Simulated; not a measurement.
# Pd2S4, r2SCAN with spin-orbit coupling: a self-consistent calculation at fixed positions

Program: an electronic-structure code (development build), plane waves with its own PAW datasets. The cell is a known structure type with other elements put in, at an estimated volume. It was generated, and needn't be a real material.

## Input

Lengths are in Å, energies in eV and positions fractional. Keys for the starting density, mixing and convergence are left out.

```yaml
crystal:
  lattice:
    - [1.524259, 2.640092, 0.0]
    - [-1.524259, 2.640092, 0.0]
    - [0.0, 0.0, 12.097048]
  atoms:
    - { symbol: Pd, position: [0.3333, 0.3334, 0.25] }
    - { symbol: Pd, position: [0.6666, 0.6667, 0.75] }
    - { symbol: S, position: [0.3333, 0.3334, 0.625] }
    - { symbol: S, position: [0.6666, 0.6667, 0.125] }
    - { symbol: S, position: [0.3333, 0.3334, 0.875] }
    - { symbol: S, position: [0.6667, 0.6667, 0.375] }
kpoints:
  mp_grid: { grid: [7, 7, 2], shift: [0.0, 0.0, 0.5] }
magnetization:
  noncollinear: true
  spin_orbit: true
scf:
  occupations: { method: fermi_dirac }
hamiltonian:
  pseudopotentials: { kind: paw_fr }
  xc: r2scan
basis:
  ecutwfc: 500
```

## Result

- Free energy: -17576.3185 eV per cell, -2929.3864 eV per atom (its zero depends on the PAW datasets)
- Energy extrapolated to zero smearing: -17576.2495 eV per cell
- Valence electrons: 60
- k-points at the start of the run: 49
- Spin: spinor wavefunctions, with every site's spin moment under 0.01 μB

Electrons near each atom are the smooth valence density's integral over a sphere (radii in Å: Pd 1.40, S 1.32). The spheres may overlap, only waves up to 11 Å⁻¹ are summed, and the values aren't ionic charges.

| Atom | Electrons |
|---|---|
| Pd 1 | 17.95 |
| Pd 2 | 17.95 |
| S 3 | 5.44 |
| S 4 | 5.44 |
| S 5 | 5.44 |
| S 6 | 5.44 |

Long-wave Fourier components of the smooth valence density, as its integral over the cell times exp(-iG·r), in electrons:

| h k l | d, Å | Re | Im |
|---|---|---|---|
| 0 0 2 | 6.048 | -31.8 | 0.00 |
| 0 0 4 | 3.024 | 13.1 | 0.00 |
| 0 1 0 | 2.640 | -14.4 | 0.00 |
| 1 0 0 | 2.640 | -14.4 | 0.00 |
| 1 1 0 | 2.640 | -14.4 | 0.00 |
| 0 1 1 | 2.579 | -12.9 | 0.00 |
| 0 1 -1 | 2.579 | 12.9 | 0.00 |
| 1 0 1 | 2.579 | -12.9 | -0.01 |
| 1 0 -1 | 2.579 | 12.9 | 0.00 |
| 1 1 1 | 2.579 | 12.9 | 0.00 |
| 1 1 -1 | 2.579 | -12.9 | 0.00 |
| 0 1 2 | 2.420 | 9.48 | 0.00 |
| 0 1 -2 | 2.420 | 9.48 | 0.00 |
| 1 0 2 | 2.420 | 9.48 | 0.00 |

This state isn't known to be the ground state.
